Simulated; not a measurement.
# Mn6Si6Tm3, a composed functional: a self-consistent calculation at fixed positions

Program: an electronic-structure code (development build), plane waves with its own PAW datasets. The cell is a slab in vacuum. It was generated, and needn't be a real material.

## Input

Lengths are in Å, energies in eV and positions fractional. Keys for the starting density, mixing and convergence are left out.

```yaml
crystal:
  lattice:
    - [4.013675, 0.0, 0.0]
    - [2.022408, 5.335088, 0.0]
    - [0.0, 0.0, 20.391119]
  atoms:
    - { symbol: Mn, position: [0.19859, 0.618703, 0.072579] }
    - { symbol: Mn, position: [0.050517, 0.89839, 0.264159] }
    - { symbol: Mn, position: [0.887722, 0.198841, 0.444415] }
    - { symbol: Mn, position: [0.615912, 0.765253, 0.174785] }
    - { symbol: Mn, position: [0.460978, 0.037824, 0.358364] }
    - { symbol: Mn, position: [0.337499, 0.314798, 0.539782] }
    - { symbol: Si, position: [0.345032, 0.270235, 0.012491] }
    - { symbol: Si, position: [0.22216, 0.547353, 0.194047] }
    - { symbol: Si, position: [0.072054, 0.829719, 0.372662] }
    - { symbol: Si, position: [0.5849, 0.839421, 0.058411] }
    - { symbol: Si, position: [0.469096, 0.103248, 0.237096] }
    - { symbol: Si, position: [0.312705, 0.380898, 0.414309] }
    - { symbol: Tm, position: [0.923237, 0.203265, 0.12704] }
    - { symbol: Tm, position: [0.775596, 0.467947, 0.311131] }
    - { symbol: Tm, position: [0.612388, 0.748915, 0.489777] }
kpoints:
  mp_grid: { grid: [5, 4, 1], shift: [0.0, 0.0, 0.0] }
magnetization:
  spin_polarized: false
scf:
  occupations: { method: fermi_dirac }
  lower_state_search: "off"
hamiltonian:
  pseudopotentials: { kind: paw }
  xc: { exchange: { slater: 0.64, rpbe: 0.36 }, correlation: lyp }
basis:
  ecutwfc: 420
```

## Result

- Free energy: -64869.9971 eV per cell, -4324.6665 eV per atom (its zero depends on the PAW datasets)
- Energy extrapolated to zero smearing: -64869.0791 eV per cell
- Valence electrons: 183
- k-points at the start of the run: 11
- Spin: not polarised

Electrons near each atom are the smooth valence density's integral over a sphere (radii in Å: Mn 1.40, Si 1.40, Tm 1.40). The spheres may overlap, only waves up to 11 Å⁻¹ are summed, and the values aren't ionic charges.

| Atom | Electrons |
|---|---|
| Mn 1 | 14.74 |
| Mn 2 | 14.93 |
| Mn 3 | 14.66 |
| Mn 4 | 14.90 |
| Mn 5 | 14.99 |
| Mn 6 | 14.03 |
| Si 7 | 3.16 |
| Si 8 | 3.72 |
| Si 9 | 3.86 |
| Si 10 | 3.48 |
| Si 11 | 3.84 |
| Si 12 | 3.91 |
| Tm 13 | 20.86 |
| Tm 14 | 20.88 |
| Tm 15 | 20.79 |

Long-wave Fourier components of the smooth valence density, as its integral over the cell times exp(-iG·r), in electrons:

| h k l | d, Å | Re | Im |
|---|---|---|---|
| 0 0 1 | 20.391 | -31.1 | -100 |
| 0 0 2 | 10.196 | 13.8 | -6.94 |
| 0 0 3 | 6.797 | -25.4 | -21.0 |
| 0 1 0 | 5.335 | 0.12 | -1.50 |
| 0 1 1 | 5.161 | 0.62 | 0.56 |
| 0 1 -1 | 5.161 | -7.75 | 13.1 |
| 0 0 4 | 5.098 | 3.89 | -19.6 |
| 0 1 2 | 4.727 | -4.28 | -0.40 |
| 0 1 -2 | 4.727 | -11.1 | -13.9 |
| 0 1 3 | 4.197 | -15.9 | -9.36 |
| 0 1 -3 | 4.197 | 3.71 | -1.66 |
| 0 0 5 | 4.078 | -42.6 | 10.4 |
| 1 1 0 | 3.760 | -2.74 | -28.3 |
| 1 0 0 | 3.753 | -0.35 | 19.8 |

This state isn't known to be the ground state.
